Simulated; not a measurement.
# O9P3AuNi, PBE: a self-consistent calculation at fixed positions

Program: an electronic-structure code (development build), plane waves with its own PAW datasets. The cell is a crystal's, with a point defect. It was generated, and needn't be a real material.

## Input

Lengths are in Å, energies in eV and positions fractional. Keys for the starting density, mixing and convergence are left out.

```yaml
crystal:
  lattice:
    - [4.987053, 2.84773, 2.214839]
    - [-4.969015, 2.728892, 2.324624]
    - [-0.093897, -5.556842, 2.244941]
  atoms:
    - { symbol: O, position: [0.635767, 0.902274, 0.935616] }
    - { symbol: O, position: [0.944675, 0.647033, 0.92664] }
    - { symbol: O, position: [0.91176, 0.940331, 0.632749] }
    - { symbol: P, position: [0.46843, 0.045281, 0.908689] }
    - { symbol: P, position: [0.884127, 0.489073, 0.035308] }
    - { symbol: P, position: [0.040664, 0.883917, 0.484241] }
    - { symbol: O, position: [0.284241, 0.867845, 0.61261] }
    - { symbol: O, position: [0.626766, 0.293159, 0.88313] }
    - { symbol: O, position: [0.867785, 0.628495, 0.276711] }
    - { symbol: Au, position: [0.490129, 0.494051, 0.481294] }
    - { symbol: O, position: [0.352576, 0.091909, 0.052117] }
    - { symbol: O, position: [0.074504, 0.371095, 0.098298] }
    - { symbol: O, position: [0.107704, 0.065729, 0.354054] }
    - { symbol: Ni, position: [0.986728, 0.993654, 0.990573] }
kpoints:
  mp_grid: { grid: [4, 4, 4], shift: [0.0, 0.0, 0.0] }
magnetization:
  spin_polarized: false
scf:
  occupations: { method: fermi_dirac }
  lower_state_search: "off"
hamiltonian:
  pseudopotentials: { kind: paw }
  xc: pbe
basis:
  ecutwfc: 420
```

## Result

- Free energy: -26357.0422 eV per cell, -1882.6459 eV per atom (its zero depends on the PAW datasets)
- Energy extrapolated to zero smearing: -26356.9102 eV per cell
- Valence electrons: 106
- k-points at the start of the run: 36
- Spin: not polarised

Electrons near each atom are the smooth valence density's integral over a sphere (radii in Å: O 0.95, P 1.39, Au 1.40, Ni 1.38). The spheres may overlap, only waves up to 11 Å⁻¹ are summed, and the values aren't ionic charges.

| Atom | Electrons |
|---|---|
| O 1 | 5.87 |
| O 2 | 6.17 |
| O 3 | 6.03 |
| P 4 | 10.48 |
| P 5 | 11.48 |
| P 6 | 10.88 |
| O 7 | 6.11 |
| O 8 | 6.18 |
| O 9 | 6.21 |
| Au 10 | 17.46 |
| O 11 | 6.16 |
| O 12 | 5.83 |
| O 13 | 5.88 |
| Ni 14 | 18.07 |

Long-wave Fourier components of the smooth valence density, as its integral over the cell times exp(-iG·r), in electrons:

| h k l | d, Å | Re | Im |
|---|---|---|---|
| 0 1 0 | 5.349 | 13.0 | 4.21 |
| 1 0 0 | 5.294 | 13.4 | 2.23 |
| 0 0 1 | 5.247 | 14.5 | 0.96 |
| 1 -1 0 | 4.976 | 27.6 | -17.9 |
| 1 0 -1 | 4.907 | 26.8 | 17.5 |
| 0 1 -1 | 4.806 | 25.4 | -18.9 |
| 1 -1 -1 | 3.671 | -11.1 | 5.55 |
| 1 1 -1 | 3.563 | -12.9 | -5.07 |
| 1 -1 1 | 3.553 | -12.0 | -7.08 |
| 0 1 1 | 3.175 | 14.3 | 1.97 |
| 1 1 0 | 3.149 | 14.3 | 1.05 |
| 1 0 1 | 3.124 | 14.5 | 2.34 |
| 1 -2 0 | 2.949 | 6.68 | 1.12 |
| 2 -1 0 | 2.921 | 9.92 | 0.35 |

This state isn't known to be the ground state.
